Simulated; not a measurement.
# Ru2MnSn, HSE06: a self-consistent calculation at fixed positions

Program: an electronic-structure code (development build), plane waves with its own PAW datasets. The cell is a known structure type with other elements put in, then strained and with its atoms displaced. It was generated, and needn't be a real material.

## Input

Lengths are in Å, energies in eV and positions fractional. Keys for the starting density, mixing and convergence are left out.

```yaml
crystal:
  lattice:
    - [0.062907, 3.222538, 3.203169]
    - [3.264781, 0.061561, 3.204515]
    - [3.163207, 3.12231, 0.163135]
  atoms:
    - { symbol: Ru, position: [0.192474, 0.345244, 0.197745], spin: 2.0 }
    - { symbol: Ru, position: [0.751331, 0.740764, 0.825769], spin: 2.0 }
    - { symbol: Mn, position: [0.032673, 0.961664, 0.995336], spin: 4.5 }
    - { symbol: Sn, position: [0.487982, 0.559931, 0.514924] }
kpoints:
  mp_grid: { grid: [3, 3, 3], shift: [0, 0, 0] }
magnetization:
  spin_polarized: true
scf:
  occupations: { method: fermi_dirac }
hamiltonian:
  pseudopotentials: { kind: paw }
  xc: hse06
basis:
  ecutwfc: 420
```

## Result

The hybrid ran on the mesh above. Its free energy and density were then corrected to a 5×5×5 mesh, by adding the change that a PBE run showed between the two meshes.

- Free energy: -21685.9053 eV per cell, -5421.4763 eV per atom (its zero depends on the PAW datasets)
- Valence electrons: 61
- k-points at the start of the run: 14
- Spin: collinear
- Total spin moment of the cell: about 3.3 μB

Electrons near each atom are the smooth valence density's integral over a sphere (radii in Å: Ru 1.40, Mn 1.40, Sn 1.40). The spheres may overlap, only waves up to 11 Å⁻¹ are summed, and the values aren't ionic charges. The spin moments are the program's own, from other spheres that don't overlap.

| Atom | Electrons | Spin moment, μB |
|---|---|---|
| Ru 1 | 15.51 | -0.43 |
| Ru 2 | 15.39 | -0.37 |
| Mn 3 | 14.55 | 3.78 |
| Sn 4 | 12.77 | 0.01 |

Long-wave Fourier components of the smooth valence density, as the integral over the cell of the density times exp(-iG·r), in electrons:

| h k l | d, Å | Re | Im |
|---|---|---|---|
| 1 1 1 | 3.746 | -3.16 | 5.46 |
| 1 0 0 | 3.648 | 5.92 | -2.32 |
| 0 1 0 | 3.647 | -4.76 | 8.20 |
| 0 0 1 | 3.494 | 10.8 | 0.55 |
| 0 1 1 | 3.179 | -1.20 | 5.91 |
| 1 0 1 | 3.138 | 2.26 | -3.77 |
| 1 1 0 | 3.116 | -1.12 | -0.23 |
| 1 2 1 | 2.286 | 25.3 | -7.78 |
| 2 1 1 | 2.271 | 26.9 | -3.00 |
| 1 -1 0 | 2.249 | 23.8 | 4.25 |
| 1 1 2 | 2.218 | 23.8 | -4.54 |
| 1 0 -1 | 2.169 | 25.9 | 2.22 |
| 0 1 -1 | 2.156 | 22.8 | -1.79 |
| 1 2 2 | 1.942 | 6.74 | 4.48 |

This state isn't known to be the ground state. The atoms' spin moments are those before the correction to the finer mesh.
